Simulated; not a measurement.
# NaN2Cl2, PBE: a self-consistent calculation at fixed positions

Program: an electronic-structure code (development build), plane waves with its own PAW datasets. The cell is a known structure type with other elements put in, at an estimated volume. It was generated, and needn't be a real material.

## Input

Lengths are in Å, energies in eV and positions fractional. Keys for the starting density, mixing and convergence are left out.

```yaml
crystal:
  lattice:
    - [4.011924, 4.066258, 0.0]
    - [4.011924, -4.066258, 0.0]
    - [0.0, 0.0, -3.884654]
  atoms:
    - { symbol: Na, position: [0.0, 0.0, 0.0] }
    - { symbol: "N", position: [0.25, 0.75, 0.0] }
    - { symbol: "N", position: [0.75, 0.25, 0.0] }
    - { symbol: Cl, position: [0.226, 0.226, 0.5] }
    - { symbol: Cl, position: [0.774, 0.774, 0.5] }
kpoints:
  mp_grid: { grid: [3, 3, 5], shift: [0.0, 0.0, 0.0] }
magnetization:
  spin_polarized: false
scf:
  occupations: { method: fermi_dirac }
  lower_state_search: "off"
hamiltonian:
  pseudopotentials: { kind: paw }
  xc: pbe
basis:
  ecutwfc: 420
```

## Result

- Free energy: -4400.5747 eV per cell, -880.1149 eV per atom (its zero depends on the PAW datasets)
- Energy extrapolated to zero smearing: -4400.2920 eV per cell
- Valence electrons: 33
- k-points at the start of the run: 12
- Spin: not polarised

Electrons near each atom are the smooth valence density's integral over a sphere (radii in Å: Na 1.40, N 1.02, Cl 1.28). The spheres may overlap, only waves up to 11 Å⁻¹ are summed, and the values aren't ionic charges.

| Atom | Electrons |
|---|---|
| Na 1 | 8.80 |
| N 2 | 4.05 |
| N 3 | 4.05 |
| Cl 4 | 5.97 |
| Cl 5 | 5.97 |

Long-wave Fourier components of the smooth valence density, as its integral over the cell times exp(-iG·r), in electrons:

| h k l | d, Å | Re | Im |
|---|---|---|---|
| 0 1 0 | 5.712 | 9.71 | 0.00 |
| 1 0 0 | 5.712 | 9.71 | 0.00 |
| 1 -1 0 | 4.066 | 9.28 | 0.00 |
| 1 1 0 | 4.012 | 6.02 | 0.00 |
| 0 0 1 | 3.885 | 5.61 | 0.00 |
| 0 1 1 | 3.212 | 5.69 | 0.00 |
| 0 1 -1 | 3.212 | 5.69 | 0.00 |
| 1 0 1 | 3.212 | 5.69 | 0.00 |
| 1 0 -1 | 3.212 | 5.69 | 0.00 |
| 0 2 0 | 2.856 | -5.49 | 0.00 |
| 2 0 0 | 2.856 | -5.49 | 0.00 |
| 1 -1 1 | 2.809 | -5.60 | 0.00 |
| 1 -1 -1 | 2.809 | -5.60 | 0.00 |
| 1 1 1 | 2.791 | 18.2 | 0.00 |

This state isn't known to be the ground state.
